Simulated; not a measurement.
# Mo2Mg2Li2, r2SCAN: a self-consistent calculation at fixed positions

Program: an electronic-structure code (development build), plane waves with its own PAW datasets. The cell is a known structure type with other elements put in, at an estimated volume. It was generated, and needn't be a real material.

## Input

Lengths are in Å, energies in eV and positions fractional. Keys for the starting density, mixing and convergence are left out.

```yaml
crystal:
  lattice:
    - [4.02515242, 0.0, 0.0]
    - [0.0, 4.02515242, 0.0]
    - [0.0, 0.0, 6.49747261]
  atoms:
    - { symbol: Mo, position: [0.25, 0.25, 0.21441], spin: 2.0 }
    - { symbol: Mo, position: [0.75, 0.75, 0.78559], spin: 2.0 }
    - { symbol: Mg, position: [0.75, 0.25, 0.0] }
    - { symbol: Mg, position: [0.25, 0.75, 0.0] }
    - { symbol: Li, position: [0.25, 0.25, 0.63048] }
    - { symbol: Li, position: [0.75, 0.75, 0.36952] }
kpoints:
  mp_grid: { grid: [5, 5, 3], shift: [0.0, 0.0, 0.0] }
magnetization:
  spin_polarized: true
scf:
  occupations: { method: tetrahedron }
hamiltonian:
  pseudopotentials: { kind: paw }
  xc: r2scan
basis:
  ecutwfc: 500
```

## Result

- Free energy: -14189.0667 eV per cell, -2364.8444 eV per atom (its zero depends on the PAW datasets)
- Valence electrons: 54
- k-points at the start of the run: 12
- Spin: collinear
- Total spin moment of the cell: about 6.0 μB

Electrons near each atom are the smooth valence density's integral over a sphere (radii in Å: Mo 1.40, Mg 1.40, Li 1.40). The spheres may overlap, only waves up to 11 Å⁻¹ are summed, and the values aren't ionic charges. The spin moments are the program's own, from other spheres that don't overlap.

| Atom | Electrons | Spin moment, μB |
|---|---|---|
| Mo 1 | 12.69 | 2.11 |
| Mo 2 | 12.69 | 2.11 |
| Mg 3 | 9.78 | 0.04 |
| Mg 4 | 9.78 | 0.04 |
| Li 5 | 2.67 | 0.01 |
| Li 6 | 2.67 | 0.01 |

Long-wave Fourier components of the smooth valence density, as its integral over the cell times exp(-iG·r), in electrons:

| h k l | d, Å | Re | Im |
|---|---|---|---|
| 0 0 1 | 6.497 | 20.1 | 0.00 |
| 0 1 1 | 3.422 | -14.1 | 0.00 |
| 0 1 -1 | 3.422 | 14.1 | 0.00 |
| 1 0 1 | 3.422 | -14.1 | 0.00 |
| 1 0 -1 | 3.422 | 14.1 | 0.00 |
| 0 0 2 | 3.249 | -0.44 | 0.00 |
| 1 1 0 | 2.846 | -4.27 | 0.00 |
| 1 -1 0 | 2.846 | 4.27 | 0.00 |
| 1 1 1 | 2.607 | 12.5 | 0.00 |
| 1 1 -1 | 2.607 | 12.5 | 0.00 |
| 1 -1 1 | 2.607 | -12.5 | 0.00 |
| 1 -1 -1 | 2.607 | -12.5 | 0.00 |
| 0 1 2 | 2.528 | -8.90 | 0.00 |
| 0 1 -2 | 2.528 | 8.90 | 0.00 |

This state isn't known to be the ground state.
